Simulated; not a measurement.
# Bi6N8, r2SCAN: a self-consistent calculation at fixed positions

Program: an electronic-structure code (development build), plane waves with its own PAW datasets. The cell is a known structure type with other elements put in, at an estimated volume. It was generated, and needn't be a real material.

## Input

Lengths are in Å, energies in eV and positions fractional. Keys for the starting density, mixing and convergence are left out.

```yaml
crystal:
  lattice:
    - [-4.319197, 4.319197, 4.319197]
    - [4.319197, -4.319197, 4.319197]
    - [4.319197, 4.319197, -4.319197]
  atoms:
    - { symbol: Bi, position: [0.25, 0.625, 0.375] }
    - { symbol: Bi, position: [0.375, 0.25, 0.625] }
    - { symbol: Bi, position: [0.75, 0.875, 0.125] }
    - { symbol: Bi, position: [0.125, 0.75, 0.875] }
    - { symbol: Bi, position: [0.625, 0.375, 0.25] }
    - { symbol: Bi, position: [0.875, 0.125, 0.75] }
    - { symbol: "N", position: [0.146, 0.146, 0.146] }
    - { symbol: "N", position: [0.854, 0.5, 0.0] }
    - { symbol: "N", position: [0.5, 0.0, 0.354] }
    - { symbol: "N", position: [0.0, 0.854, 0.5] }
    - { symbol: "N", position: [0.354, 0.5, 0.0] }
    - { symbol: "N", position: [0.646, 0.646, 0.646] }
    - { symbol: "N", position: [0.0, 0.354, 0.5] }
    - { symbol: "N", position: [0.5, 0.0, 0.854] }
kpoints:
  mp_grid: { grid: [3, 3, 3], shift: [0.5, 0.5, 0.5] }
magnetization:
  spin_polarized: false
scf:
  occupations: { method: methfessel_paxton, width: 0.0108 }
  lower_state_search: "off"
hamiltonian:
  pseudopotentials: { kind: paw }
  xc: r2scan
total_charge: 2
basis:
  ecutwfc: 500
```

## Result

- Free energy: -77525.1169 eV per cell, -5537.5084 eV per atom (its zero depends on the PAW datasets)
- Energy extrapolated to zero smearing: -77525.1171 eV per cell
- Valence electrons: 128
- k-points at the start of the run: 4
- Spin: not polarised

Electrons near each atom are the smooth valence density's integral over a sphere (radii in Å: Bi 1.40, N 1.02). The spheres may overlap, only waves up to 11 Å⁻¹ are summed, and the values aren't ionic charges.

| Atom | Electrons |
|---|---|
| Bi 1 | 12.28 |
| Bi 2 | 12.28 |
| Bi 3 | 12.28 |
| Bi 4 | 12.28 |
| Bi 5 | 12.28 |
| Bi 6 | 12.28 |
| N 7 | 4.23 |
| N 8 | 4.23 |
| N 9 | 4.23 |
| N 10 | 4.23 |
| N 11 | 4.23 |
| N 12 | 4.23 |
| N 13 | 4.23 |
| N 14 | 4.23 |

Long-wave Fourier components of the smooth valence density, as its integral over the cell times exp(-iG·r), in electrons:

| h k l | d, Å | Re | Im |
|---|---|---|---|
| 0 1 1 | 3.527 | 8.60 | 18.3 |
| 0 1 -2 | 3.527 | 8.60 | 18.3 |
| 0 2 -1 | 3.527 | -8.60 | 18.3 |
| 1 0 1 | 3.527 | 8.60 | 18.3 |
| 1 0 -2 | 3.527 | -8.60 | -18.3 |
| 1 1 0 | 3.527 | 8.60 | 18.3 |
| 1 1 -2 | 3.527 | -8.60 | -18.3 |
| 1 -2 0 | 3.527 | 8.60 | 18.3 |
| 1 -2 1 | 3.527 | -8.60 | -18.3 |
| 2 0 -1 | 3.527 | 8.60 | -18.3 |
| 2 -1 0 | 3.527 | -8.60 | 18.3 |
| 2 -1 -1 | 3.527 | -8.60 | 18.3 |
| 0 0 2 | 3.054 | -5.89 | 0.00 |
| 0 2 0 | 3.054 | -5.89 | 0.00 |

This state isn't known to be the ground state.
